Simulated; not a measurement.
# Au4Lu4Sn4, r2SCAN: a self-consistent calculation at fixed positions

Program: an electronic-structure code (development build), plane waves with its own PAW datasets. The cell is a crystal's, with a point defect. It was generated, and needn't be a real material.

## Input

Lengths are in Å, energies in eV and positions fractional. Keys for the starting density, mixing and convergence are left out.

```yaml
crystal:
  lattice:
    - [6.852804, 3.959938, 0.106386]
    - [-2.232985, 3.871114, 0.03372]
    - [0.06089, 0.100408, 7.753005]
  atoms:
    - { symbol: Au, position: [0.01307, 0.999827, 0.981712] }
    - { symbol: Lu, position: [0.509539, 0.53076, 0.996165] }
    - { symbol: Lu, position: [0.003262, 0.994054, 0.493867] }
    - { symbol: Lu, position: [0.502761, 0.489759, 0.498425] }
    - { symbol: Sn, position: [0.168753, 0.485975, 0.304228] }
    - { symbol: Sn, position: [0.662676, 0.007814, 0.289667] }
    - { symbol: Sn, position: [0.164315, 0.510176, 0.695799] }
    - { symbol: Sn, position: [0.674343, 0.020044, 0.69836] }
    - { symbol: Au, position: [0.331734, 0.002263, 0.208031] }
    - { symbol: Lu, position: [0.83784, 0.471033, 0.222136] }
    - { symbol: Au, position: [0.331597, 0.015067, 0.775248] }
    - { symbol: Au, position: [0.83627, 0.48544, 0.778823] }
kpoints:
  mp_grid: { grid: [3, 4, 3], shift: [0.5, 0.0, 0.5] }
magnetization:
  spin_polarized: false
scf:
  occupations: { method: gaussian, width: 0.0196 }
  lower_state_search: "off"
hamiltonian:
  pseudopotentials: { kind: paw }
  xc: r2scan
basis:
  ecutwfc: 500
```

## Result

- Free energy: -135786.4461 eV per cell, -11315.5372 eV per atom (its zero depends on the PAW datasets)
- Energy extrapolated to zero smearing: -135786.4446 eV per cell
- Valence electrons: 232
- k-points at the start of the run: 19
- Spin: not polarised

Electrons near each atom are the smooth valence density's integral over a sphere (radii in Å: Au 1.40, Lu 1.40, Sn 1.40). The spheres may overlap, only waves up to 11 Å⁻¹ are summed, and the values aren't ionic charges.

| Atom | Electrons |
|---|---|
| Au 1 | 17.72 |
| Lu 2 | 22.72 |
| Lu 3 | 22.90 |
| Lu 4 | 22.87 |
| Sn 5 | 12.59 |
| Sn 6 | 12.67 |
| Sn 7 | 12.49 |
| Sn 8 | 12.47 |
| Au 9 | 17.97 |
| Lu 10 | 23.14 |
| Au 11 | 17.97 |
| Au 12 | 17.99 |

Long-wave Fourier components of the smooth valence density, as the integral over the cell of the density times exp(-iG·r), in electrons:

| h k l | d, Å | Re | Im |
|---|---|---|---|
| 1 0 0 | 7.913 | -1.33 | 4.29 |
| 0 0 1 | 7.750 | -6.89 | -4.15 |
| 1 0 1 | 5.612 | -1.34 | -0.49 |
| 1 0 -1 | 5.464 | -10.8 | 2.20 |
| 0 1 0 | 4.469 | -10.0 | -5.50 |
| 2 0 0 | 3.956 | 22.1 | 14.1 |
| 0 1 1 | 3.896 | -5.78 | 9.40 |
| 1 1 0 | 3.892 | 25.3 | -24.6 |
| 1 -1 0 | 3.890 | 17.4 | -19.0 |
| 0 0 2 | 3.875 | -17.0 | 0.46 |
| 0 1 -1 | 3.847 | -2.02 | -1.86 |
| 2 0 1 | 3.562 | -1.15 | 19.3 |
| 1 0 2 | 3.518 | -8.35 | -2.17 |
| 1 1 1 | 3.515 | -12.3 | -23.8 |

This state isn't known to be the ground state.
